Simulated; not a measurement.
# La2Ti2N4, PBE: a self-consistent calculation at fixed positions

Program: an electronic-structure code (development build), plane waves with its own PAW datasets. The cell is a known structure type with other elements put in, at an estimated volume. It was generated, and needn't be a real material.

## Input

Lengths are in Å, energies in eV and positions fractional. Keys for the starting density, mixing and convergence are left out.

```yaml
crystal:
  lattice:
    - [0.0, 4.672641, 0.0]
    - [4.672641, 0.0, 0.0]
    - [2.336321, 2.336321, -5.876372]
  atoms:
    - { symbol: La, position: [0.625, 0.375, 0.25] }
    - { symbol: La, position: [0.375, 0.625, 0.75] }
    - { symbol: Ti, position: [0.875, 0.125, 0.75] }
    - { symbol: Ti, position: [0.125, 0.875, 0.25] }
    - { symbol: "N", position: [0.33425, 0.08425, 0.8315] }
    - { symbol: "N", position: [0.08425, 0.33425, 0.3315] }
    - { symbol: "N", position: [0.66575, 0.91575, 0.1685] }
    - { symbol: "N", position: [0.91575, 0.66575, 0.6685] }
kpoints:
  mp_grid: { grid: [4, 4, 3], shift: [0.5, 0.5, 0.0] }
magnetization:
  spin_polarized: false
scf:
  occupations: { method: gaussian, width: 0.0909 }
  lower_state_search: "off"
hamiltonian:
  pseudopotentials: { kind: paw }
  xc: pbe
basis:
  ecutwfc: 420
```

## Result

- Free energy: -19041.8078 eV per cell, -2380.2260 eV per atom (its zero depends on the PAW datasets)
- Energy extrapolated to zero smearing: -19041.7987 eV per cell
- Valence electrons: 66
- k-points at the start of the run: 16
- Spin: not polarised

Electrons near each atom are the smooth valence density's integral over a sphere (radii in Å: La 1.40, Ti 1.40, N 1.02). The spheres may overlap, only waves up to 11 Å⁻¹ are summed, and the values aren't ionic charges.

| Atom | Electrons |
|---|---|
| La 1 | 8.48 |
| La 2 | 8.48 |
| Ti 3 | 10.60 |
| Ti 4 | 10.60 |
| N 5 | 4.74 |
| N 6 | 4.74 |
| N 7 | 4.74 |
| N 8 | 4.74 |

Long-wave Fourier components of the smooth valence density, as its integral over the cell times exp(-iG·r), in electrons:

| h k l | d, Å | Re | Im |
|---|---|---|---|
| 0 1 0 | 4.342 | 6.69 | 0.00 |
| 0 1 1 | 4.342 | 6.69 | 0.00 |
| 1 0 0 | 4.342 | 6.69 | 0.00 |
| 1 0 1 | 4.342 | -6.69 | 0.00 |
| 0 1 2 | 3.002 | 2.50 | 0.00 |
| 1 0 2 | 3.002 | 2.50 | 0.00 |
| 0 1 -1 | 3.002 | 2.51 | 0.00 |
| 1 0 -1 | 3.002 | -2.51 | 0.00 |
| 0 0 2 | 2.938 | -29.6 | 0.00 |
| 1 1 0 | 2.880 | 9.84 | 0.00 |
| 1 1 2 | 2.880 | -9.83 | 0.00 |
| 1 -1 1 | 2.880 | -9.83 | 0.00 |
| 1 -1 -1 | 2.880 | 9.83 | 0.00 |
| 0 2 1 | 2.336 | 26.6 | 0.00 |

This state isn't known to be the ground state.
